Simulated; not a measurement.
# Ag2Cd4S8Ga2, r2SCAN: a self-consistent calculation at fixed positions

Program: an electronic-structure code (development build), plane waves with its own PAW datasets. The cell is a crystal's, with a point defect. It was generated, and needn't be a real material.

## Input

Lengths are in Å, energies in eV and positions fractional. Keys for the starting density, mixing and convergence are left out.

```yaml
crystal:
  lattice:
    - [8.132216, -0.075698, 0.001933]
    - [-0.064537, 6.918858, 0.058008]
    - [0.001568, 0.055183, 6.474884]
  atoms:
    - { symbol: Ag, position: [0.008555, 0.336767, 0.503392] }
    - { symbol: Ag, position: [0.501985, 0.652677, 0.020882] }
    - { symbol: Cd, position: [0.246148, 0.832222, 0.51358] }
    - { symbol: Cd, position: [0.243462, 0.177265, 0.008732] }
    - { symbol: Cd, position: [0.754761, 0.82652, 0.51418] }
    - { symbol: Cd, position: [0.757838, 0.171973, 0.012736] }
    - { symbol: S, position: [0.50118, 0.334116, 0.505058] }
    - { symbol: Ga, position: [0.003782, 0.673345, 0.003012] }
    - { symbol: S, position: [0.270072, 0.169548, 0.392332] }
    - { symbol: S, position: [0.230272, 0.829361, 0.894573] }
    - { symbol: S, position: [0.729879, 0.195038, 0.382524] }
    - { symbol: S, position: [0.76362, 0.832471, 0.902079] }
    - { symbol: Ga, position: [0.997332, 0.665959, 0.371781] }
    - { symbol: S, position: [0.507204, 0.322558, 0.872802] }
    - { symbol: S, position: [0.494574, 0.651277, 0.400085] }
    - { symbol: S, position: [0.010148, 0.369418, 0.89922] }
kpoints:
  mp_grid: { grid: [3, 3, 3], shift: [0.0, 0.0, 0.0] }
magnetization:
  spin_polarized: false
scf:
  occupations: { method: fermi_dirac }
  lower_state_search: "off"
hamiltonian:
  pseudopotentials: { kind: paw }
  xc: r2scan
basis:
  ecutwfc: 500
```

## Result

- Free energy: -63109.6730 eV per cell, -3944.3546 eV per atom (its zero depends on the PAW datasets)
- Energy extrapolated to zero smearing: -63109.5715 eV per cell
- Valence electrons: 192
- k-points at the start of the run: 14
- Spin: not polarised

Electrons near each atom are the smooth valence density's integral over a sphere (radii in Å: Ag 1.40, Cd 1.40, S 1.32, Ga 1.40). The spheres may overlap, only waves up to 11 Å⁻¹ are summed, and the values aren't ionic charges.

| Atom | Electrons |
|---|---|
| Ag 1 | 18.07 |
| Ag 2 | 18.06 |
| Cd 3 | 18.91 |
| Cd 4 | 18.80 |
| Cd 5 | 18.82 |
| Cd 6 | 18.83 |
| S 7 | 5.23 |
| Ga 8 | 12.40 |
| S 9 | 5.39 |
| S 10 | 5.45 |
| S 11 | 5.37 |
| S 12 | 5.42 |
| Ga 13 | 12.25 |
| S 14 | 5.39 |
| S 15 | 5.37 |
| S 16 | 5.48 |

Long-wave Fourier components of the smooth valence density, as the integral over the cell of the density times exp(-iG·r), in electrons:

| h k l | d, Å | Re | Im |
|---|---|---|---|
| 1 0 0 | 8.131 | 16.3 | -1.05 |
| 0 1 0 | 6.917 | 1.49 | 11.1 |
| 0 0 1 | 6.474 | 2.61 | -6.66 |
| 1 -1 0 | 5.318 | -4.08 | 5.42 |
| 1 1 0 | 5.221 | -6.02 | -5.51 |
| 1 0 1 | 5.067 | -17.5 | -1.66 |
| 1 0 -1 | 5.063 | -19.2 | 3.61 |
| 0 1 1 | 4.767 | 0.08 | -17.8 |
| 0 1 -1 | 4.687 | -3.43 | -25.8 |
| 1 -1 -1 | 4.135 | 13.6 | -1.74 |
| 1 1 1 | 4.091 | 14.6 | 3.16 |
| 1 -1 1 | 4.084 | 8.08 | 2.42 |
| 2 0 0 | 4.066 | -12.2 | -2.62 |
| 1 1 -1 | 4.038 | 9.48 | 1.09 |

This state isn't known to be the ground state.
